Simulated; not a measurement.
# Ni2Sb4, PBE: a self-consistent calculation at fixed positions

Program: an electronic-structure code (development build), plane waves with its own PAW datasets. The cell is a known structure type with other elements put in, then strained and with its atoms displaced. It was generated, and needn't be a real material.

## Input

Lengths are in Å, energies in eV and positions fractional. Keys for the starting density, mixing and convergence are left out.

```yaml
crystal:
  lattice:
    - [5.788103, -0.026163, 0.0097]
    - [-0.026163, 5.723633, -0.002354]
    - [0.006433, -0.001561, 3.855192]
  atoms:
    - { symbol: Ni, position: [0.008421, 0.994047, 0.982995] }
    - { symbol: Ni, position: [0.478968, 0.500275, 0.51369] }
    - { symbol: Sb, position: [0.295884, 0.318629, 0.013652] }
    - { symbol: Sb, position: [0.19006, 0.767855, 0.505879] }
    - { symbol: Sb, position: [0.686121, 0.688565, 0.97872] }
    - { symbol: Sb, position: [0.804185, 0.192672, 0.467932] }
kpoints:
  mp_grid: { grid: [3, 3, 5], shift: [0.0, 0.5, 0.5] }
magnetization:
  spin_polarized: false
scf:
  occupations: { method: fermi_dirac }
  lower_state_search: "off"
hamiltonian:
  pseudopotentials: { kind: paw }
  xc: pbe
basis:
  ecutwfc: 420
```

## Result

- Free energy: -37616.8275 eV per cell, -6269.4712 eV per atom (its zero depends on the PAW datasets)
- Energy extrapolated to zero smearing: -37616.7707 eV per cell
- Valence electrons: 96
- k-points at the start of the run: 23
- Spin: not polarised

Electrons near each atom are the smooth valence density's integral over a sphere (radii in Å: Ni 1.38, Sb 1.40). The spheres may overlap, only waves up to 11 Å⁻¹ are summed, and the values aren't ionic charges.

| Atom | Electrons |
|---|---|
| Ni 1 | 18.02 |
| Ni 2 | 18.36 |
| Sb 3 | 13.21 |
| Sb 4 | 13.22 |
| Sb 5 | 13.15 |
| Sb 6 | 13.10 |

Long-wave Fourier components of the smooth valence density, as its integral over the cell times exp(-iG·r), in electrons:

| h k l | d, Å | Re | Im |
|---|---|---|---|
| 1 0 0 | 5.788 | 0.46 | -3.38 |
| 0 1 0 | 5.723 | -4.17 | 1.60 |
| 1 -1 0 | 4.088 | 34.3 | 4.31 |
| 1 1 0 | 4.051 | 36.0 | 4.26 |
| 0 0 1 | 3.855 | 0.06 | 1.69 |
| 1 0 1 | 3.213 | 15.6 | 0.31 |
| 1 0 -1 | 3.204 | 14.8 | 1.23 |
| 0 1 -1 | 3.199 | 20.4 | 0.37 |
| 0 1 1 | 3.196 | 12.4 | -0.56 |
| 2 0 0 | 2.894 | 0.17 | 0.16 |
| 0 2 0 | 2.862 | 0.35 | -2.26 |
| 1 -1 1 | 2.809 | 31.4 | 0.94 |
| 1 -1 -1 | 2.801 | 28.8 | -6.93 |
| 1 1 1 | 2.795 | -27.0 | -3.69 |

This state isn't known to be the ground state.
